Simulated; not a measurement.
# BeCo, PBE: a self-consistent calculation at fixed positions

Program: an electronic-structure code (development build), plane waves with its own PAW datasets. The cell is disordered. It was generated, and needn't be a real material.

## Input

Lengths are in Å, energies in eV and positions fractional. Keys for the starting density, mixing and convergence are left out.

```yaml
crystal:
  lattice:
    - [2.612731, -0.306655, -0.339811]
    - [-0.412198, 2.49734, -0.380915]
    - [0.144006, -0.026885, 2.757291]
  atoms:
    - { symbol: Be, position: [0.436122, 0.645826, 0.83977] }
    - { symbol: Co, position: [0.026081, 0.963601, 0.371532] }
kpoints:
  mp_grid: { grid: [7, 7, 7], shift: [0.0, 0.0, 0.5] }
magnetization:
  spin_polarized: false
scf:
  occupations: { method: fermi_dirac }
  lower_state_search: "off"
hamiltonian:
  pseudopotentials: { kind: paw }
  xc: pbe
basis:
  ecutwfc: 420
```

## Result

- Free energy: -5218.3684 eV per cell, -2609.1842 eV per atom (its zero depends on the PAW datasets)
- Energy extrapolated to zero smearing: -5218.3407 eV per cell
- Valence electrons: 19
- k-points at the start of the run: 172
- Spin: not polarised

Electrons near each atom are the smooth valence density's integral over a sphere (radii in Å: Be 1.31, Co 1.39). The spheres may overlap, only waves up to 11 Å⁻¹ are summed, and the values aren't ionic charges.

| Atom | Electrons |
|---|---|
| Be 1 | 3.11 |
| Co 2 | 17.28 |

Long-wave Fourier components of the smooth valence density, as its integral over the cell times exp(-iG·r), in electrons:

| h k l | d, Å | Re | Im |
|---|---|---|---|
| 0 0 1 | 2.702 | -7.99 | -8.20 |
| 1 0 0 | 2.547 | 11.0 | -2.05 |
| 0 1 0 | 2.431 | 10.7 | 2.81 |
| 1 -1 0 | 2.057 | 9.04 | -3.63 |
| 0 1 -1 | 2.009 | -7.99 | 5.32 |
| 1 0 -1 | 1.979 | -5.40 | 7.85 |
| 1 0 1 | 1.749 | -6.69 | -4.94 |
| 1 -1 1 | 1.689 | -7.41 | -3.33 |
| 0 1 1 | 1.656 | -3.95 | -6.81 |
| 1 -1 -1 | 1.589 | -2.83 | 7.07 |
| 1 1 0 | 1.561 | 7.37 | 0.52 |
| 1 1 -1 | 1.486 | -5.18 | 4.83 |
| 0 0 2 | 1.351 | -0.23 | 6.01 |
| 0 1 -2 | 1.291 | 0.98 | -5.66 |

This state isn't known to be the ground state.
